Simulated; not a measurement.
# Sr3O, PBE: a self-consistent calculation at fixed positions

Program: an electronic-structure code (development build), plane waves with its own PAW datasets. The cell is a crystal's, with a point defect. It was generated, and needn't be a real material.

## Input

Lengths are in Å, energies in eV and positions fractional. Keys for the starting density, mixing and convergence are left out.

```yaml
crystal:
  lattice:
    - [5.294922, 0.003442, -0.053649]
    - [0.003442, 5.35385, 0.010552]
    - [-0.053649, 0.010552, 5.118644]
  atoms:
    - { symbol: Sr, position: [0.496113, 0.990864, 0.986223] }
    - { symbol: Sr, position: [0.992409, 0.501646, 0.001443] }
    - { symbol: Sr, position: [0.992234, 0.99296, 0.503168] }
    - { symbol: O, position: [0.994563, 0.993382, 0.003805] }
kpoints:
  mp_grid: { grid: [4, 4, 4], shift: [0.0, 0.0, 0.0] }
magnetization:
  spin_polarized: false
scf:
  occupations: { method: fermi_dirac, width: 0.1393 }
  lower_state_search: "off"
hamiltonian:
  pseudopotentials: { kind: paw }
  xc: pbe
basis:
  ecutwfc: 420
```

## Result

- Free energy: -11201.7761 eV per cell, -2800.4440 eV per atom (its zero depends on the PAW datasets)
- Energy extrapolated to zero smearing: -11201.6739 eV per cell
- Valence electrons: 36
- k-points at the start of the run: 36
- Spin: not polarised

Electrons near each atom are the smooth valence density's integral over a sphere (radii in Å: Sr 1.40, O 0.95). The spheres may overlap, only waves up to 11 Å⁻¹ are summed, and the values aren't ionic charges.

| Atom | Electrons |
|---|---|
| Sr 1 | 8.03 |
| Sr 2 | 8.02 |
| Sr 3 | 8.06 |
| O 4 | 5.60 |

Long-wave Fourier components of the smooth valence density, as its integral over the cell times exp(-iG·r), in electrons:

| h k l | d, Å | Re | Im |
|---|---|---|---|
| 0 1 0 | 5.354 | 12.8 | 1.06 |
| 1 0 0 | 5.294 | 12.7 | 0.71 |
| 0 0 1 | 5.118 | 12.5 | 0.56 |
| 1 1 0 | 3.767 | -0.57 | 0.25 |
| 1 -1 0 | 3.762 | -0.53 | -0.16 |
| 1 0 -1 | 3.718 | -0.54 | 0.58 |
| 0 1 1 | 3.707 | -0.57 | 0.87 |
| 0 1 -1 | 3.692 | -0.50 | -0.17 |
| 1 0 1 | 3.642 | -0.41 | -0.50 |
| 1 -1 -1 | 3.057 | -9.39 | 0.20 |
| 1 1 -1 | 3.051 | -9.40 | -0.26 |
| 1 1 1 | 3.017 | -9.21 | -1.00 |
| 1 -1 1 | 3.006 | -9.23 | -0.55 |
| 0 2 0 | 2.677 | 16.4 | 1.10 |

This state isn't known to be the ground state.
